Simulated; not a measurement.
# YHg, PBE: a self-consistent calculation at fixed positions

Program: an electronic-structure code (development build), plane waves with its own PAW datasets. The cell is a crystal's, with a point defect. It was generated, and needn't be a real material.

## Input

Lengths are in Å, energies in eV and positions fractional. Keys for the starting density, mixing and convergence are left out.

```yaml
crystal:
  lattice:
    - [4.728575, -0.00501, -0.030141]
    - [-2.368626, 3.989842, -0.100412]
    - [-0.022339, -0.09883, 3.426614]
  atoms:
    - { symbol: "Y", position: [0.059771, 0.013838, 0.995905] }
    - { symbol: Hg, position: [0.344479, 0.679481, 0.488462] }
kpoints:
  mp_grid: { grid: [5, 5, 5], shift: [0.0, 0.0, 0.5] }
magnetization:
  spin_polarized: false
scf:
  occupations: { method: fermi_dirac }
  lower_state_search: "off"
hamiltonian:
  pseudopotentials: { kind: paw }
  xc: pbe
basis:
  ecutwfc: 420
```

## Result

- Free energy: -17662.3605 eV per cell, -8831.1803 eV per atom (its zero depends on the PAW datasets)
- Energy extrapolated to zero smearing: -17662.3159 eV per cell
- Valence electrons: 31
- k-points at the start of the run: 63
- Spin: not polarised

Electrons near each atom are the smooth valence density's integral over a sphere (radii in Å: Y 1.40, Hg 1.40). The spheres may overlap, only waves up to 11 Å⁻¹ are summed, and the values aren't ionic charges.

| Atom | Electrons |
|---|---|
| Y 1 | 8.79 |
| Hg 2 | 18.64 |

Long-wave Fourier components of the smooth valence density, as its integral over the cell times exp(-iG·r), in electrons:

| h k l | d, Å | Re | Im |
|---|---|---|---|
| 1 -1 0 | 4.071 | -1.17 | 11.1 |
| 1 0 0 | 4.061 | -2.10 | -15.2 |
| 0 1 0 | 3.982 | 0.29 | 13.0 |
| 0 0 1 | 3.422 | -7.97 | -0.86 |
| 0 1 -1 | 2.673 | 8.54 | -10.9 |
| 1 0 -1 | 2.671 | 11.0 | 7.01 |
| 1 -1 1 | 2.643 | 10.6 | -10.2 |
| 1 -1 -1 | 2.596 | 8.97 | -11.0 |
| 1 0 1 | 2.566 | 9.34 | 7.80 |
| 0 1 1 | 2.524 | 9.37 | -9.36 |
| 2 -1 0 | 2.364 | 12.8 | -2.98 |
| 1 -2 0 | 2.318 | 13.2 | 0.10 |
| 1 1 0 | 2.312 | 12.8 | -3.11 |
| 2 -2 0 | 2.035 | -1.31 | -8.51 |

This state isn't known to be the ground state.
